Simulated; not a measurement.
# ZrTe, r2SCAN: a self-consistent calculation at fixed positions

Program: an electronic-structure code (development build), plane waves with its own PAW datasets. The cell matches entry 1541211 of the Crystallography Open Database, at 1.048 times its volume per atom.

## Input

Lengths are in Å, energies in eV and positions fractional. Keys for the starting density, mixing and convergence are left out.

```yaml
crystal:
  lattice:
    - [3.82232018, 0.0, 0.0]
    - [-1.91116009, 3.31022273, 0.0]
    - [0.0, 0.0, 3.92288083]
  atoms:
    - { symbol: Zr, position: [0.0, 0.0, 0.0] }
    - { symbol: Te, position: [0.3333, 0.6667, 0.5] }
kpoints:
  mp_grid: { grid: [5, 5, 5], shift: [0.0, 0.0, 0.0] }
magnetization:
  spin_polarized: false
scf:
  occupations: { method: fermi_dirac, width: 0.0378 }
  lower_state_search: "off"
hamiltonian:
  pseudopotentials: { kind: paw }
  xc: r2scan
basis:
  ecutwfc: 500
```

## Result

- Free energy: -11191.9241 eV per cell, -5595.9621 eV per atom (its zero depends on the PAW datasets)
- Energy extrapolated to zero smearing: -11191.9232 eV per cell
- Valence electrons: 28
- k-points at the start of the run: 27
- Spin: not polarised

Electrons near each atom are the smooth valence density's integral over a sphere (radii in Å: Zr 1.40, Te 1.40). The spheres may overlap, only waves up to 11 Å⁻¹ are summed, and the values aren't ionic charges.

| Atom | Electrons |
|---|---|
| Zr 1 | 9.94 |
| Te 2 | 14.33 |

Long-wave Fourier components of the smooth valence density, as its integral over the cell times exp(-iG·r), in electrons:

| h k l | d, Å | Re | Im |
|---|---|---|---|
| 0 0 1 | 3.923 | -3.76 | 0.00 |
| 1 -1 0 | 3.310 | 1.38 | 8.76 |
| 0 1 0 | 3.310 | 1.39 | 8.76 |
| 1 0 0 | 3.310 | 1.39 | -8.76 |
| 1 -1 1 | 2.530 | 8.62 | -6.93 |
| 1 -1 -1 | 2.530 | 8.62 | -6.93 |
| 0 1 1 | 2.530 | 8.62 | -6.93 |
| 0 1 -1 | 2.530 | 8.62 | -6.93 |
| 1 0 1 | 2.530 | 8.62 | 6.93 |
| 1 0 -1 | 2.530 | 8.62 | 6.93 |
| 0 0 2 | 1.961 | 8.89 | 0.00 |
| 1 -2 0 | 1.911 | 8.52 | 0.00 |
| 2 -1 0 | 1.911 | 8.52 | 0.00 |
| 1 1 0 | 1.911 | 8.52 | 0.00 |

This state isn't known to be the ground state.
